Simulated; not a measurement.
# Cu4Si4Ce4, PBE: a self-consistent calculation at fixed positions

Program: an electronic-structure code (development build), plane waves with its own PAW datasets. The cell is strained, with displaced atoms. It was generated, and needn't be a real material.

## Input

Lengths are in Å, energies in eV and positions fractional. Keys for the starting density, mixing and convergence are left out.

```yaml
crystal:
  lattice:
    - [6.550162, 3.770766, -0.021531]
    - [-2.128922, 3.676431, 0.008201]
    - [4.311515, 0.04884, 8.068521]
  atoms:
    - { symbol: Cu, position: [0.28884, 0.375547, 0.753094] }
    - { symbol: Cu, position: [0.775478, 0.886644, 0.754606] }
    - { symbol: Cu, position: [0.201121, 0.123072, 0.252496] }
    - { symbol: Cu, position: [0.713814, 0.629126, 0.25506] }
    - { symbol: Si, position: [0.037672, 0.631745, 0.244071] }
    - { symbol: Si, position: [0.538335, 0.117448, 0.258947] }
    - { symbol: Si, position: [0.464337, 0.876848, 0.751475] }
    - { symbol: Si, position: [0.961041, 0.391831, 0.746918] }
    - { symbol: Ce, position: [0.006297, 0.003726, 0.001197] }
    - { symbol: Ce, position: [0.501371, 0.482273, 0.000481] }
    - { symbol: Ce, position: [0.259498, 0.745832, 0.49689] }
    - { symbol: Ce, position: [0.749282, 0.274015, 0.506924] }
kpoints:
  mp_grid: { grid: [3, 5, 3], shift: [0.0, 0.5, 0.5] }
magnetization:
  spin_polarized: false
scf:
  occupations: { method: fermi_dirac }
  lower_state_search: "off"
hamiltonian:
  pseudopotentials: { kind: paw }
  xc: pbe
basis:
  ecutwfc: 420
```

## Result

- Free energy: -55352.7302 eV per cell, -4612.7275 eV per atom (its zero depends on the PAW datasets)
- Energy extrapolated to zero smearing: -55352.2138 eV per cell
- Valence electrons: 140
- k-points at the start of the run: 23
- Spin: not polarised

Electrons near each atom are the smooth valence density's integral over a sphere (radii in Å: Cu 1.40, Si 1.40, Ce 1.40). The spheres may overlap, only waves up to 11 Å⁻¹ are summed, and the values aren't ionic charges.

| Atom | Electrons |
|---|---|
| Cu 1 | 18.58 |
| Cu 2 | 18.62 |
| Cu 3 | 18.58 |
| Cu 4 | 18.61 |
| Si 5 | 3.36 |
| Si 6 | 3.32 |
| Si 7 | 3.38 |
| Si 8 | 3.31 |
| Ce 9 | 9.26 |
| Ce 10 | 9.26 |
| Ce 11 | 9.26 |
| Ce 12 | 9.28 |

Long-wave Fourier components of the smooth valence density, as its integral over the cell times exp(-iG·r), in electrons:

| h k l | d, Å | Re | Im |
|---|---|---|---|
| 0 0 1 | 8.083 | -0.07 | 0.14 |
| 1 0 0 | 6.862 | -0.74 | 0.47 |
| 1 0 1 | 6.832 | 0.27 | -3.44 |
| 1 0 -1 | 4.400 | 1.12 | 2.29 |
| 1 0 2 | 4.376 | -0.39 | -1.62 |
| 0 1 0 | 4.113 | 0.03 | -0.98 |
| 0 1 -1 | 4.105 | -0.22 | -0.91 |
| 0 0 2 | 4.042 | -45.9 | 2.68 |
| 2 0 1 | 3.779 | -7.01 | -2.72 |
| 1 -1 1 | 3.707 | -12.9 | -1.86 |
| 1 1 0 | 3.699 | -11.7 | -1.03 |
| 2 0 0 | 3.431 | -49.0 | -3.54 |
| 2 0 2 | 3.416 | 49.2 | 1.19 |
| 1 -1 0 | 3.378 | 46.3 | 1.55 |

This state isn't known to be the ground state.
